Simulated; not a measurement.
# Si2Cr, a composed functional: a self-consistent calculation at fixed positions

Program: an electronic-structure code (development build), plane waves with its own PAW datasets. The cell is a known structure type with other elements put in, at an estimated volume. It was generated, and needn't be a real material.

## Input

Lengths are in Å, energies in eV and positions fractional. Keys for the starting density, mixing and convergence are left out.

```yaml
crystal:
  lattice:
    - [3.573149, 0.0, 0.0]
    - [-1.786575, 3.094443, 0.0]
    - [0.0, 0.0, 3.693457]
  atoms:
    - { symbol: Si, position: [0.3333, 0.6667, 0.5] }
    - { symbol: Si, position: [0.6666, 0.3333, 0.5] }
    - { symbol: Cr, position: [0.0, 0.0, 0.0] }
kpoints:
  mp_grid: { grid: [4, 4, 3], shift: [0, 0, 0] }
magnetization:
  spin_polarized: false
scf:
  occupations: { method: gaussian, width: 0.0555 }
hamiltonian:
  pseudopotentials: { kind: paw }
  xc:
    exchange: pbe
    correlation: pbe
    exx: { coeff: 0.148, omega: 0.228 }
basis:
  ecutwfc: 420
```

## Result

The hybrid ran on the mesh above. Its free energy and density were then corrected to a 6×6×5 mesh, by adding the change that a PBE run showed between the two meshes.

- Free energy: -4644.6580 eV per cell, -1548.2193 eV per atom (its zero depends on the PAW datasets)
- Valence electrons: 22
- k-points at the start of the run: 14
- Spin: not polarised

Electrons near each atom are the smooth valence density's integral over a sphere (radii in Å: Si 1.40, Cr 1.40). The spheres may overlap, only waves up to 11 Å⁻¹ are summed, and the values aren't ionic charges.

| Atom | Electrons |
|---|---|
| Si 1 | 4.35 |
| Si 2 | 4.35 |
| Cr 3 | 13.25 |

Long-wave Fourier components of the smooth valence density, as the integral over the cell of the density times exp(-iG·r), in electrons:

| h k l | d, Å | Re | Im |
|---|---|---|---|
| 0 0 1 | 3.693 | 7.03 | 0.00 |
| 0 1 0 | 3.094 | 8.38 | 0.00 |
| 1 0 0 | 3.094 | 8.38 | 0.00 |
| 1 -1 0 | 3.094 | 8.38 | 0.00 |
| 0 1 1 | 2.372 | 8.23 | 0.00 |
| 0 1 -1 | 2.372 | 8.23 | 0.00 |
| 1 0 1 | 2.372 | 8.23 | 0.00 |
| 1 0 -1 | 2.372 | 8.23 | 0.00 |
| 1 -1 1 | 2.372 | 8.23 | 0.00 |
| 1 -1 -1 | 2.372 | 8.23 | 0.00 |
| 0 0 2 | 1.847 | 5.99 | 0.00 |
| 1 1 0 | 1.787 | 5.50 | 0.00 |
| 1 -2 0 | 1.787 | 5.50 | 0.00 |
| 2 -1 0 | 1.787 | 5.50 | 0.00 |

A later search on this cell and these settings reached a state 10 meV per atom lower, so the state above isn't the ground state. Spin polarisation was switched off, and a magnetic state may lie much lower.
